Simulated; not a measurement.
# Sb2Tm2, PBE +U: a self-consistent calculation at fixed positions

Program: an electronic-structure code (development build), plane waves with its own PAW datasets. The cell matches entry 1537608 of the Crystallography Open Database, at 1.017 times its volume per atom.

## Input

Lengths are in Å, energies in eV and positions fractional. Keys for the starting density, mixing and convergence are left out.

```yaml
crystal:
  lattice:
    - [3.11206448, 3.11206448, 6.22412897]
    - [6.22412897, 3.11206448, 3.11206448]
    - [3.11206448, 6.22412897, 3.11206448]
  atoms:
    - { symbol: Sb, position: [0.0, 0.0, 0.0] }
    - { symbol: Sb, position: [0.5, 0.5, 0.5] }
    - { symbol: Tm, position: [0.25, 0.25, 0.25], spin: 2.0 }
    - { symbol: Tm, position: [0.75, 0.75, 0.75], spin: 2.0 }
kpoints:
  mp_grid: { grid: [5, 5, 5], shift: [0.0, 0.0, 0.0] }
magnetization:
  spin_polarized: true
scf:
  occupations: { method: fermi_dirac }
  lower_state_search: full
hamiltonian:
  pseudopotentials: { kind: paw }
  xc: pbe
  hubbard:
    projectors: all-electron-ortho-atomic
    sites: [{ species: Tm, l: f, u_eff: 2.34 }]
basis:
  ecutwfc: 420
```

## Result

- Free energy: -38795.1218 eV per cell, -9698.7804 eV per atom (its zero depends on the PAW datasets)
- Energy extrapolated to zero smearing: -38795.0340 eV per cell
- Valence electrons: 76
- k-points at the start of the run: 63 (the crystal's symmetry wasn't imposed)
- Spin: collinear
- Total spin moment of the cell: about 0.0 μB

Electrons near each atom are the smooth valence density's integral over a sphere (radii in Å: Sb 1.40, Tm 1.40). The spheres may overlap, only waves up to 11 Å⁻¹ are summed, and the values aren't ionic charges. The spin moments are the program's own, from other spheres that don't overlap.

| Atom | Electrons | Spin moment, μB |
|---|---|---|
| Sb 1 | 13.28 | 0.00 |
| Sb 2 | 13.28 | 0.00 |
| Tm 3 | 20.78 | -1.50 |
| Tm 4 | 20.78 | 1.50 |

Long-wave Fourier components of the smooth valence density, as its integral over the cell times exp(-iG·r), in electrons:

| h k l | d, Å | Re | Im |
|---|---|---|---|
| 1 0 1 | 3.594 | -13.9 | 0.00 |
| 0 1 1 | 3.594 | -14.0 | 0.00 |
| 1 1 0 | 3.594 | -14.0 | 0.00 |
| 2 2 2 | 3.594 | -14.0 | 0.00 |
| 1 2 1 | 3.112 | 50.3 | 0.00 |
| 1 1 2 | 3.112 | 50.3 | 0.00 |
| 2 1 1 | 3.112 | 50.3 | 0.00 |
| 0 1 -1 | 2.201 | 38.4 | 0.00 |
| 1 -1 0 | 2.201 | 38.4 | 0.00 |
| 1 0 -1 | 2.201 | 38.4 | 0.00 |
| 3 2 3 | 2.201 | 38.4 | 0.00 |
| 2 3 3 | 2.201 | 38.4 | 0.00 |
| 3 3 2 | 2.201 | 38.4 | 0.00 |
| 0 2 0 | 1.877 | -11.1 | 0.00 |

This state isn't known to be the ground state. An open f shell has many self-consistent states, and a run often ends in a higher one.
